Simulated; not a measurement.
# B2N2, r2SCAN: a self-consistent calculation at fixed positions

Program: an electronic-structure code (development build), plane waves with its own PAW datasets. The cell is disordered. It was generated, and needn't be a real material.

## Input

Lengths are in Å, energies in eV and positions fractional. Keys for the starting density, mixing and convergence are left out.

```yaml
crystal:
  lattice:
    - [3.673783, 0.030574, -0.082833]
    - [-0.600921, 3.427577, 0.681978]
    - [-0.092863, -0.287054, 3.056196]
  atoms:
    - { symbol: B, position: [0.089535, 0.296197, 0.241451] }
    - { symbol: B, position: [0.422627, 0.821107, 0.461289] }
    - { symbol: "N", position: [0.830367, 0.785149, 0.992443] }
    - { symbol: "N", position: [0.566815, 0.260232, 0.878613] }
kpoints:
  mp_grid: { grid: [5, 5, 6], shift: [0.0, 0.0, 0.5] }
magnetization:
  spin_polarized: false
scf:
  occupations: { method: fermi_dirac, width: 0.0183 }
  lower_state_search: "off"
hamiltonian:
  pseudopotentials: { kind: paw }
  xc: r2scan
basis:
  ecutwfc: 500
```

## Result

- Free energy: -1071.0971 eV per cell, -267.7743 eV per atom (its zero depends on the PAW datasets)
- Energy extrapolated to zero smearing: -1071.0964 eV per cell
- Valence electrons: 16
- k-points at the start of the run: 75
- Spin: not polarised

Electrons near each atom are the smooth valence density's integral over a sphere (radii in Å: B 1.15, N 1.02). The spheres may overlap, only waves up to 11 Å⁻¹ are summed, and the values aren't ionic charges.

| Atom | Electrons |
|---|---|
| B 1 | 2.13 |
| B 2 | 2.12 |
| N 3 | 4.42 |
| N 4 | 4.43 |

Long-wave Fourier components of the smooth valence density, as its integral over the cell times exp(-iG·r), in electrons:

| h k l | d, Å | Re | Im |
|---|---|---|---|
| 1 0 0 | 3.622 | -1.64 | 3.16 |
| 0 1 0 | 3.480 | 0.73 | -0.12 |
| 0 0 1 | 3.052 | 4.48 | 0.92 |
| 1 -1 0 | 2.740 | 1.40 | -2.27 |
| 0 1 1 | 2.416 | 1.44 | 0.10 |
| 1 0 -1 | 2.377 | 1.44 | 5.18 |
| 1 1 0 | 2.329 | -1.11 | 2.94 |
| 1 0 1 | 2.293 | -1.13 | 1.30 |
| 0 1 -1 | 2.190 | -0.87 | 0.02 |
| 1 -1 -1 | 2.155 | -0.07 | -1.87 |
| 1 -1 1 | 1.940 | 3.13 | -2.31 |
| 1 1 1 | 1.891 | -2.05 | 3.14 |
| 1 1 -1 | 1.814 | 0.56 | 1.57 |
| 2 0 0 | 1.811 | 0.34 | 0.17 |

This state isn't known to be the ground state.
